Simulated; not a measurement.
# H6FeMg2Cr, PBE: a self-consistent calculation at fixed positions

Program: an electronic-structure code (development build), plane waves with its own PAW datasets. The cell is a crystal's, with a point defect. It was generated, and needn't be a real material.

## Input

Lengths are in Å, energies in eV and positions fractional. Keys for the starting density, mixing and convergence are left out.

```yaml
crystal:
  lattice:
    - [-0.020608, 3.41726, 3.38672]
    - [3.234505, -0.019356, 3.385468]
    - [3.238559, 3.420062, -0.02341]
  atoms:
    - { symbol: H, position: [0.748821, 0.245604, 0.240339] }
    - { symbol: H, position: [0.238838, 0.757213, 0.255885] }
    - { symbol: H, position: [0.24558, 0.757365, 0.764701] }
    - { symbol: H, position: [0.760348, 0.247795, 0.754157] }
    - { symbol: H, position: [0.239065, 0.238246, 0.763516] }
    - { symbol: H, position: [0.768328, 0.752816, 0.235991] }
    - { symbol: Fe, position: [0.00188, 0.000197, 0.001173] }
    - { symbol: Mg, position: [0.251489, 0.253301, 0.243525] }
    - { symbol: Mg, position: [0.746883, 0.75095, 0.741159] }
    - { symbol: Cr, position: [0.545829, 0.602994, 0.371272] }
kpoints:
  mp_grid: { grid: [5, 5, 5], shift: [0.5, 0.5, 0.0] }
magnetization:
  spin_polarized: true
scf:
  occupations: { method: fermi_dirac, width: 0.0803 }
hamiltonian:
  pseudopotentials: { kind: paw }
  xc: pbe
total_charge: 1
basis:
  ecutwfc: 420
```

## Result

- Free energy: -11809.3363 eV per cell, -1180.9336 eV per atom (its zero depends on the PAW datasets)
- Energy extrapolated to zero smearing: -11809.3202 eV per cell
- Valence electrons: 55
- k-points at the start of the run: 63
- Spin: collinear
- Total spin moment of the cell: about 4.8 μB

Electrons near each atom are the smooth valence density's integral over a sphere (radii in Å: H 0.66, Fe 1.40, Mg 1.40, Cr 1.40). The spheres may overlap, only waves up to 11 Å⁻¹ are summed, and the values aren't ionic charges. The spin moments are the program's own, from other spheres that don't overlap.

| Atom | Electrons | Spin moment, μB |
|---|---|---|
| H 1 | 0.74 | -0.01 |
| H 2 | 0.77 | 0.00 |
| H 3 | 0.71 | -0.01 |
| H 4 | 0.65 | -0.01 |
| H 5 | 0.66 | -0.01 |
| H 6 | 0.96 | 0.01 |
| Fe 7 | 16.37 | 1.10 |
| Mg 8 | 8.91 | 0.02 |
| Mg 9 | 8.93 | 0.02 |
| Cr 10 | 13.98 | 1.55 |

Long-wave Fourier components of the smooth valence density, as its integral over the cell times exp(-iG·r), in electrons:

| h k l | d, Å | Re | Im |
|---|---|---|---|
| 0 0 1 | 3.885 | 5.69 | -8.00 |
| 1 0 0 | 3.882 | 2.63 | 2.94 |
| 0 1 0 | 3.878 | 4.44 | 6.56 |
| 1 1 1 | 3.849 | 2.98 | 1.12 |
| 1 0 1 | 3.428 | 7.66 | 4.11 |
| 1 1 0 | 3.398 | 4.74 | -8.29 |
| 0 1 1 | 3.247 | 8.53 | 1.01 |
| 0 1 -1 | 2.421 | 22.3 | -8.73 |
| 2 1 1 | 2.405 | 28.6 | -2.86 |
| 1 -1 0 | 2.363 | 28.5 | 2.79 |
| 1 0 -1 | 2.356 | 24.6 | -7.54 |
| 1 1 2 | 2.352 | 27.1 | 5.92 |
| 1 2 1 | 2.339 | 26.5 | -5.40 |
| 1 -1 1 | 2.060 | 5.63 | -6.50 |

This state isn't known to be the ground state.
